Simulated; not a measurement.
# Pb2Nb6, a composed functional: a self-consistent calculation at fixed positions

Program: an electronic-structure code (development build), plane waves with its own PAW datasets. The cell is disordered. It was generated, and needn't be a real material.

## Input

Lengths are in Å, energies in eV and positions fractional. Keys for the starting density, mixing and convergence are left out.

```yaml
crystal:
  lattice:
    - [4.537066, 0.452629, -0.721447]
    - [-0.500992, 6.578183, 1.302173]
    - [0.253316, -0.706271, 4.981339]
  atoms:
    - { symbol: Pb, position: [0.440884, 0.093788, 0.612499] }
    - { symbol: Pb, position: [0.600477, 0.813157, 0.959912] }
    - { symbol: Nb, position: [0.095228, 0.619752, 0.926489] }
    - { symbol: Nb, position: [0.062304, 0.335292, 0.332351] }
    - { symbol: Nb, position: [0.16053, 0.778961, 0.423507] }
    - { symbol: Nb, position: [0.664471, 0.57677, 0.507293] }
    - { symbol: Nb, position: [0.08161, 0.035531, 0.983972] }
    - { symbol: Nb, position: [0.529996, 0.335627, 0.014105] }
kpoints:
  mp_grid: { grid: [4, 3, 4], shift: [0.0, 0.5, 0.0] }
magnetization:
  spin_polarized: false
scf:
  occupations: { method: fermi_dirac }
  lower_state_search: "off"
hamiltonian:
  pseudopotentials: { kind: paw }
  xc: { exchange: r2scan, correlation: pbesol }
basis:
  ecutwfc: 500
```

## Result

- Free energy: -51286.5190 eV per cell, -6410.8149 eV per atom (its zero depends on the PAW datasets)
- Energy extrapolated to zero smearing: -51286.3986 eV per cell
- Valence electrons: 106
- k-points at the start of the run: 26
- Spin: not polarised

Electrons near each atom are the smooth valence density's integral over a sphere (radii in Å: Pb 1.40, Nb 1.40). The spheres may overlap, only waves up to 11 Å⁻¹ are summed, and the values aren't ionic charges.

| Atom | Electrons |
|---|---|
| Pb 1 | 12.61 |
| Pb 2 | 12.63 |
| Nb 3 | 11.73 |
| Nb 4 | 11.56 |
| Nb 5 | 11.69 |
| Nb 6 | 11.55 |
| Nb 7 | 11.63 |
| Nb 8 | 11.48 |

Long-wave Fourier components of the smooth valence density, as its integral over the cell times exp(-iG·r), in electrons:

| h k l | d, Å | Re | Im |
|---|---|---|---|
| 0 1 0 | 6.716 | -2.00 | 6.60 |
| 0 0 1 | 4.996 | 7.42 | 1.34 |
| 1 0 0 | 4.584 | -1.99 | -9.61 |
| 0 1 1 | 4.108 | -0.28 | 7.80 |
| 0 1 -1 | 3.916 | 9.04 | -6.80 |
| 1 -1 0 | 3.789 | -0.80 | -12.2 |
| 1 1 0 | 3.783 | -5.26 | -4.20 |
| 1 0 -1 | 3.597 | 4.07 | 13.1 |
| 0 2 0 | 3.358 | -5.34 | -2.79 |
| 1 -1 -1 | 3.221 | 0.74 | 8.87 |
| 1 0 1 | 3.194 | -1.51 | -8.90 |
| 1 1 -1 | 3.123 | 8.83 | 13.7 |
| 1 1 1 | 2.920 | 0.01 | 2.75 |
| 0 2 1 | 2.854 | 12.2 | 14.7 |

This state isn't known to be the ground state.
